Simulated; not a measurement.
# CrO3Tl, r2SCAN: a self-consistent calculation at fixed positions

Program: an electronic-structure code (development build), plane waves with its own PAW datasets. The cell is a known structure type with other elements put in, at an estimated volume. It was generated, and needn't be a real material.

## Input

Lengths are in Å, energies in eV and positions fractional. Keys for the starting density, mixing and convergence are left out.

```yaml
crystal:
  lattice:
    - [3.81186249, 0.0, 0.0]
    - [0.0, 3.81186249, 0.0]
    - [0.0, 0.0, 3.81186249]
  symmetry: { detect: false, time_reversal: true }
  atoms:
    - { symbol: Cr, position: [0.0, 0.0, 0.0], spin: 1.0 }
    - { symbol: O, position: [0.5, 0.0, 0.0] }
    - { symbol: O, position: [0.0, 0.5, 0.0] }
    - { symbol: O, position: [0.0, 0.0, 0.5] }
    - { symbol: Tl, position: [0.5, 0.5, 0.5] }
kpoints:
  mp_grid: { grid: [5, 5, 5], shift: [0.0, 0.0, 0.0] }
magnetization:
  spin_polarized: true
scf:
  occupations: { method: gaussian, width: 0.0191 }
hamiltonian:
  pseudopotentials: { kind: paw }
  xc: r2scan
basis:
  ecutwfc: 500
```

## Result

- Free energy: -16546.3276 eV per cell, -3309.2655 eV per atom (its zero depends on the PAW datasets)
- Energy extrapolated to zero smearing: -16546.3273 eV per cell
- Valence electrons: 45
- k-points at the start of the run: 63
- Spin: collinear
- Total spin moment of the cell: about 2.0 μB

Electrons near each atom are the smooth valence density's integral over a sphere (radii in Å: Cr 1.40, O 0.95, Tl 1.40). The spheres may overlap, only waves up to 11 Å⁻¹ are summed, and the values aren't ionic charges. The spin moments are the program's own, from other spheres that don't overlap.

| Atom | Electrons | Spin moment, μB |
|---|---|---|
| Cr 1 | 14.66 | 1.79 |
| O 2 | 5.71 | -0.06 |
| O 3 | 5.71 | -0.02 |
| O 4 | 5.71 | -0.03 |
| Tl 5 | 11.07 | 0.01 |

Long-wave Fourier components of the smooth valence density, as its integral over the cell times exp(-iG·r), in electrons:

| h k l | d, Å | Re | Im |
|---|---|---|---|
| 0 0 1 | 3.812 | 7.01 | 0.00 |
| 0 1 0 | 3.812 | 7.01 | 0.00 |
| 1 0 0 | 3.812 | 7.04 | 0.00 |
| 0 1 1 | 2.695 | 10.5 | 0.00 |
| 0 1 -1 | 2.695 | 10.5 | 0.00 |
| 1 0 1 | 2.695 | 10.5 | 0.00 |
| 1 0 -1 | 2.695 | 10.5 | 0.00 |
| 1 1 0 | 2.695 | 10.5 | 0.00 |
| 1 -1 0 | 2.695 | 10.5 | 0.00 |
| 1 1 1 | 2.201 | -7.64 | 0.00 |
| 1 1 -1 | 2.201 | -7.64 | 0.00 |
| 1 -1 1 | 2.201 | -7.64 | 0.00 |
| 1 -1 -1 | 2.201 | -7.64 | 0.00 |
| 0 0 2 | 1.906 | 18.2 | 0.00 |

This state isn't known to be the ground state.
